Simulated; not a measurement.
# CdNi, PBE: a self-consistent calculation at fixed positions

Program: an electronic-structure code (development build), plane waves with its own PAW datasets. The cell is a known structure type with other elements put in, then strained and with its atoms displaced. It was generated, and needn't be a real material.

## Input

Lengths are in Å, energies in eV and positions fractional. Keys for the starting density, mixing and convergence are left out.

```yaml
crystal:
  lattice:
    - [2.925539, -0.018972, 0.022371]
    - [-0.018972, 2.866101, -0.02754]
    - [0.02683, -0.033029, 3.516821]
  atoms:
    - { symbol: Cd, position: [0.999788, 0.998834, 0.985951] }
    - { symbol: Ni, position: [0.487087, 0.509743, 0.522199] }
kpoints:
  mp_grid: { grid: [6, 6, 5], shift: [0.5, 0.0, 0.5] }
magnetization:
  spin_polarized: false
scf:
  occupations: { method: fermi_dirac }
  lower_state_search: "off"
hamiltonian:
  pseudopotentials: { kind: paw }
  xc: pbe
basis:
  ecutwfc: 420
```

## Result

- Free energy: -14093.9923 eV per cell, -7046.9961 eV per atom (its zero depends on the PAW datasets)
- Energy extrapolated to zero smearing: -14093.9765 eV per cell
- Valence electrons: 38
- k-points at the start of the run: 90
- Spin: not polarised

Electrons near each atom are the smooth valence density's integral over a sphere (radii in Å: Cd 1.40, Ni 1.38). The spheres may overlap, only waves up to 11 Å⁻¹ are summed, and the values aren't ionic charges.

| Atom | Electrons |
|---|---|
| Cd 1 | 19.03 |
| Ni 2 | 17.55 |

Long-wave Fourier components of the smooth valence density, as its integral over the cell times exp(-iG·r), in electrons:

| h k l | d, Å | Re | Im |
|---|---|---|---|
| 0 0 1 | 3.516 | 0.27 | 3.35 |
| 1 0 0 | 2.925 | -0.20 | -1.08 |
| 0 1 0 | 2.865 | -0.27 | 0.92 |
| 1 0 1 | 2.265 | 22.1 | 0.27 |
| 0 1 -1 | 2.242 | 21.9 | 0.05 |
| 1 0 -1 | 2.232 | 21.5 | 1.60 |
| 0 1 1 | 2.201 | 21.3 | -1.28 |
| 1 -1 0 | 2.060 | 20.2 | 1.47 |
| 1 1 0 | 2.034 | 20.0 | 0.29 |
| 1 -1 1 | 1.797 | -1.61 | 0.63 |
| 1 1 -1 | 1.763 | -1.54 | -2.11 |
| 1 -1 -1 | 1.759 | -1.30 | -3.33 |
| 1 1 1 | 1.758 | -1.61 | 1.86 |
| 0 0 2 | 1.758 | 16.6 | -1.23 |

This state isn't known to be the ground state.
